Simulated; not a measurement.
# LuCsS2, PBE: a self-consistent calculation at fixed positions

Program: an electronic-structure code (development build), plane waves with its own PAW datasets. The cell is a known structure type with other elements put in, then strained and with its atoms displaced. It was generated, and needn't be a real material.

## Input

Lengths are in Å, energies in eV and positions fractional. Keys for the starting density, mixing and convergence are left out.

```yaml
crystal:
  lattice:
    - [4.190779, -0.002855, 0.053552]
    - [-2.097862, 3.606301, -0.065492]
    - [-1.99735, 1.12052, 7.681942]
  atoms:
    - { symbol: Lu, position: [0.505429, 0.490125, 0.515581] }
    - { symbol: Cs, position: [0.024235, 0.985499, 0.989712] }
    - { symbol: S, position: [0.24976, 0.8082, 0.714297] }
    - { symbol: S, position: [0.748484, 0.178538, 0.274294] }
kpoints:
  mp_grid: { grid: [5, 5, 3], shift: [0.0, 0.5, 0.0] }
magnetization:
  spin_polarized: false
scf:
  occupations: { method: fermi_dirac }
  lower_state_search: "off"
hamiltonian:
  pseudopotentials: { kind: paw }
  xc: pbe
basis:
  ecutwfc: 420
```

## Result

- Free energy: -22213.2621 eV per cell, -5553.3155 eV per atom (its zero depends on the PAW datasets)
- Energy extrapolated to zero smearing: -22213.2621 eV per cell
- Valence electrons: 46
- k-points at the start of the run: 38
- Spin: not polarised

Electrons near each atom are the smooth valence density's integral over a sphere (radii in Å: Lu 1.40, Cs 1.40, S 1.32). The spheres may overlap, only waves up to 11 Å⁻¹ are summed, and the values aren't ionic charges.

| Atom | Electrons |
|---|---|
| Lu 1 | 22.60 |
| Cs 2 | 6.76 |
| S 3 | 5.35 |
| S 4 | 5.25 |

Long-wave Fourier components of the smooth valence density, as its integral over the cell times exp(-iG·r), in electrons:

| h k l | d, Å | Re | Im |
|---|---|---|---|
| 0 0 1 | 7.718 | -17.6 | 2.59 |
| 0 0 2 | 3.859 | 16.3 | -3.66 |
| 1 0 0 | 3.584 | -14.7 | 0.00 |
| 0 1 0 | 3.573 | -11.8 | -0.66 |
| 1 -1 -1 | 3.562 | -16.3 | -1.13 |
| 1 -1 0 | 3.491 | 16.0 | -2.49 |
| 1 0 -1 | 3.445 | 15.6 | 0.55 |
| 0 1 1 | 3.421 | 15.7 | -0.55 |
| 0 1 -1 | 3.090 | 25.0 | 2.85 |
| 1 0 1 | 3.086 | 26.0 | -2.33 |
| 1 -1 -2 | 3.027 | 25.4 | 0.02 |
| 1 -1 1 | 2.901 | -10.9 | 2.74 |
| 1 0 -2 | 2.837 | -12.0 | -3.52 |
| 0 1 2 | 2.815 | -13.9 | 2.76 |

This state isn't known to be the ground state.
